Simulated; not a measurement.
# AsLu, PBE: a self-consistent calculation at fixed positions

Program: an electronic-structure code (development build), plane waves with its own PAW datasets. The cell is a known structure type with other elements put in, then strained and with its atoms displaced. It was generated, and needn't be a real material.

## Input

Lengths are in Å, energies in eV and positions fractional. Keys for the starting density, mixing and convergence are left out.

```yaml
crystal:
  lattice:
    - [3.30054, 0.005174, 0.005873]
    - [0.005174, 3.310927, 0.011741]
    - [0.005873, 0.011741, 3.319413]
  atoms:
    - { symbol: As, position: [0.428528, 0.460783, 0.514796] }
    - { symbol: Lu, position: [0.036114, 0.002454, 0.047375] }
kpoints:
  mp_grid: { grid: [5, 5, 5], shift: [0.0, 0.0, 0.5] }
magnetization:
  spin_polarized: false
scf:
  occupations: { method: cold, width: 0.0117 }
  lower_state_search: "off"
hamiltonian:
  pseudopotentials: { kind: paw }
  xc: pbe
basis:
  ecutwfc: 420
```

## Result

- Free energy: -19589.6255 eV per cell, -9794.8128 eV per atom (its zero depends on the PAW datasets)
- Energy extrapolated to zero smearing: -19589.6255 eV per cell
- Valence electrons: 40
- k-points at the start of the run: 63
- Spin: not polarised

Electrons near each atom are the smooth valence density's integral over a sphere (radii in Å: As 1.40, Lu 1.40). The spheres may overlap, only waves up to 11 Å⁻¹ are summed, and the values aren't ionic charges.

| Atom | Electrons |
|---|---|
| As 1 | 14.49 |
| Lu 2 | 23.22 |

Long-wave Fourier components of the smooth valence density, as its integral over the cell times exp(-iG·r), in electrons:

| h k l | d, Å | Re | Im |
|---|---|---|---|
| 0 0 1 | 3.319 | 6.63 | -4.36 |
| 0 1 0 | 3.311 | 7.71 | -2.95 |
| 1 0 0 | 3.300 | 7.97 | -8.85 |
| 0 1 1 | 2.353 | 22.1 | -3.19 |
| 1 0 1 | 2.345 | 20.4 | -4.34 |
| 1 1 0 | 2.341 | 20.4 | 1.88 |
| 1 0 -1 | 2.336 | 21.5 | 5.33 |
| 0 1 -1 | 2.336 | 21.7 | 6.80 |
| 1 -1 0 | 2.334 | 22.3 | -1.35 |
| 1 1 1 | 1.920 | 4.81 | -10.0 |
| 1 -1 -1 | 1.911 | 5.45 | -0.94 |
| 1 -1 1 | 1.907 | 3.75 | -6.55 |
| 1 1 -1 | 1.906 | 7.19 | -4.08 |
| 0 0 2 | 1.660 | 13.9 | -6.63 |

This state isn't known to be the ground state.
